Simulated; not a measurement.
# Cl2Mn, BLYP with spin-orbit coupling: a self-consistent calculation at fixed positions

Program: an electronic-structure code (development build), plane waves with its own PAW datasets. The cell is a known structure type with other elements put in, then strained and with its atoms displaced. It was generated, and needn't be a real material.

## Input

Lengths are in Å, energies in eV and positions fractional. Keys for the starting density, mixing and convergence are left out.

```yaml
crystal:
  lattice:
    - [1.750822, 3.01794, 0.005803]
    - [-1.750292, 3.017634, -0.017961]
    - [0.038581, -2.023303, 5.689199]
  atoms:
    - { symbol: Cl, position: [0.324335, 0.201278, 0.818914] }
    - { symbol: Cl, position: [0.768516, 0.685597, 0.167] }
    - { symbol: Mn, position: [0.032397, 0.021846, 0.021079], spin: 4.5, spin_axis: [0.00639, -0.33507, 0.94217] }
kpoints:
  mp_grid: { grid: [6, 6, 3], shift: [0.5, 0.0, 0.5] }
magnetization:
  noncollinear: true
  spin_orbit: true
scf:
  occupations: { method: fermi_dirac }
hamiltonian:
  pseudopotentials: { kind: paw_fr }
  xc: blyp
basis:
  ecutwfc: 420
```

## Result

- Free energy: -6075.9127 eV per cell, -2025.3042 eV per atom (its zero depends on the PAW datasets)
- Energy extrapolated to zero smearing: -6075.8806 eV per cell
- Valence electrons: 29
- k-points at the start of the run: 108
- Spin: spinor wavefunctions
- Total spin moment of the cell: about (-0.5, -0.8, 0.1) μB

Electrons near each atom are the smooth valence density's integral over a sphere (radii in Å: Cl 1.28, Mn 1.40). The spheres may overlap, only waves up to 11 Å⁻¹ are summed, and the values aren't ionic charges. The spin moments are the program's own, under a smooth weight round each atom that overlaps its neighbours', so an atom can show some of a neighbour's spin and they needn't add up to the total.

| Atom | Electrons | Spin moment (x, y, z), μB |
|---|---|---|
| Cl 1 | 6.42 | -0.01, -0.02, 0.00 |
| Cl 2 | 6.59 | -0.04, -0.07, 0.01 |
| Mn 3 | 15.34 | -0.47, -0.72, 0.07 |

Long-wave Fourier components of the smooth valence density, as the integral over the cell of the density times exp(-iG·r), in electrons:

| h k l | d, Å | Re | Im |
|---|---|---|---|
| 0 0 1 | 5.685 | 18.4 | -1.51 |
| 1 0 0 | 2.987 | 9.06 | -1.75 |
| 0 1 0 | 2.974 | 10.0 | -1.57 |
| 1 1 -1 | 2.974 | 8.44 | -2.20 |
| 0 1 -1 | 2.866 | 4.49 | -1.93 |
| 1 0 -1 | 2.845 | 4.23 | 1.36 |
| 0 0 2 | 2.842 | 6.12 | -2.98 |
| 1 1 0 | 2.841 | 3.19 | -3.83 |
| 1 0 1 | 2.481 | 12.6 | -4.00 |
| 1 1 -2 | 2.468 | 12.8 | -0.80 |
| 0 1 1 | 2.453 | 12.7 | -0.81 |
| 0 1 -2 | 2.280 | 5.31 | 0.16 |
| 1 1 1 | 2.256 | 4.89 | -4.20 |
| 1 0 -2 | 2.254 | 5.78 | 1.63 |

This state isn't known to be the ground state.
